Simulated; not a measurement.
# Hg6S4Cl4, a composed functional: a self-consistent calculation at fixed positions

Program: an electronic-structure code (development build), plane waves with its own PAW datasets. The cell is a known structure type with other elements put in, at an estimated volume, with no exact symmetry. It was generated, and needn't be a real material.

## Input

Lengths are in Å, energies in eV and positions fractional. Keys for the starting density, mixing and convergence are left out.

```yaml
crystal:
  lattice:
    - [-4.21774611, 4.42211591, 4.35192423]
    - [4.32173313, -4.40020711, 4.43400244]
    - [4.28443696, 4.46689796, -4.33001443]
  atoms:
    - { symbol: Hg, position: [0.259642, 0.56446, 0.311809] }
    - { symbol: Hg, position: [0.745485, 0.938394, 0.201583] }
    - { symbol: Hg, position: [0.320264, 0.245725, 0.559142] }
    - { symbol: Hg, position: [0.201765, 0.760675, 0.951719] }
    - { symbol: Hg, position: [0.564043, 0.313472, 0.259167] }
    - { symbol: Hg, position: [0.961865, 0.185166, 0.760495] }
    - { symbol: S, position: [0.530748, 0.529055, 0.535677] }
    - { symbol: S, position: [0.5102, 0.012271, 0.962699] }
    - { symbol: S, position: [0.959861, 0.496611, 0.999367] }
    - { symbol: S, position: [0.984545, 0.954258, 0.49742] }
    - { symbol: Cl, position: [0.027783, 0.028825, 0.031076] }
    - { symbol: Cl, position: [0.507389, 0.012505, 0.490552] }
    - { symbol: Cl, position: [0.471064, 0.495604, 0.997038] }
    - { symbol: Cl, position: [0.001636, 0.492341, 0.511215] }
kpoints:
  mp_grid: { grid: [3, 3, 3], shift: [0.5, 0.0, 0.5] }
magnetization:
  spin_polarized: false
scf:
  occupations: { method: fermi_dirac }
  lower_state_search: "off"
hamiltonian:
  pseudopotentials: { kind: paw }
  xc: { exchange: r2scan, correlation: pbesol }
basis:
  ecutwfc: 500
```

## Result

- Free energy: -91039.7883 eV per cell, -6502.8420 eV per atom (its zero depends on the PAW datasets)
- Energy extrapolated to zero smearing: -91039.7883 eV per cell
- Valence electrons: 172
- k-points at the start of the run: 14
- Spin: not polarised

Electrons near each atom are the smooth valence density's integral over a sphere (radii in Å: Hg 1.40, S 1.32, Cl 1.28). The spheres may overlap, only waves up to 11 Å⁻¹ are summed, and the values aren't ionic charges.

| Atom | Electrons |
|---|---|
| Hg 1 | 18.57 |
| Hg 2 | 18.60 |
| Hg 3 | 18.61 |
| Hg 4 | 18.56 |
| Hg 5 | 18.69 |
| Hg 6 | 18.72 |
| S 7 | 5.56 |
| S 8 | 5.40 |
| S 9 | 5.37 |
| S 10 | 5.54 |
| Cl 11 | 6.26 |
| Cl 12 | 6.26 |
| Cl 13 | 6.25 |
| Cl 14 | 6.24 |

Long-wave Fourier components of the smooth valence density, as its integral over the cell times exp(-iG·r), in electrons:

| h k l | d, Å | Re | Im |
|---|---|---|---|
| 1 0 0 | 6.262 | -2.94 | -20.6 |
| 0 1 -1 | 6.233 | -1.30 | 17.5 |
| 0 0 1 | 6.229 | -0.95 | -20.3 |
| 0 1 0 | 6.221 | 1.63 | -19.0 |
| 1 -1 0 | 6.136 | 2.34 | 17.4 |
| 1 0 -1 | 6.074 | 0.41 | -22.2 |
| 1 -1 1 | 4.444 | -18.1 | 4.40 |
| 1 1 -1 | 4.392 | -18.7 | -2.59 |
| 1 -1 -1 | 4.302 | -19.4 | 0.45 |
| 1 0 1 | 3.641 | 22.3 | 32.3 |
| 1 1 0 | 3.625 | 19.5 | 32.8 |
| 0 1 -2 | 3.599 | 14.1 | 32.4 |
| 0 2 -1 | 3.595 | -20.5 | 33.2 |
| 0 1 1 | 3.593 | 20.6 | 33.4 |

This state isn't known to be the ground state.
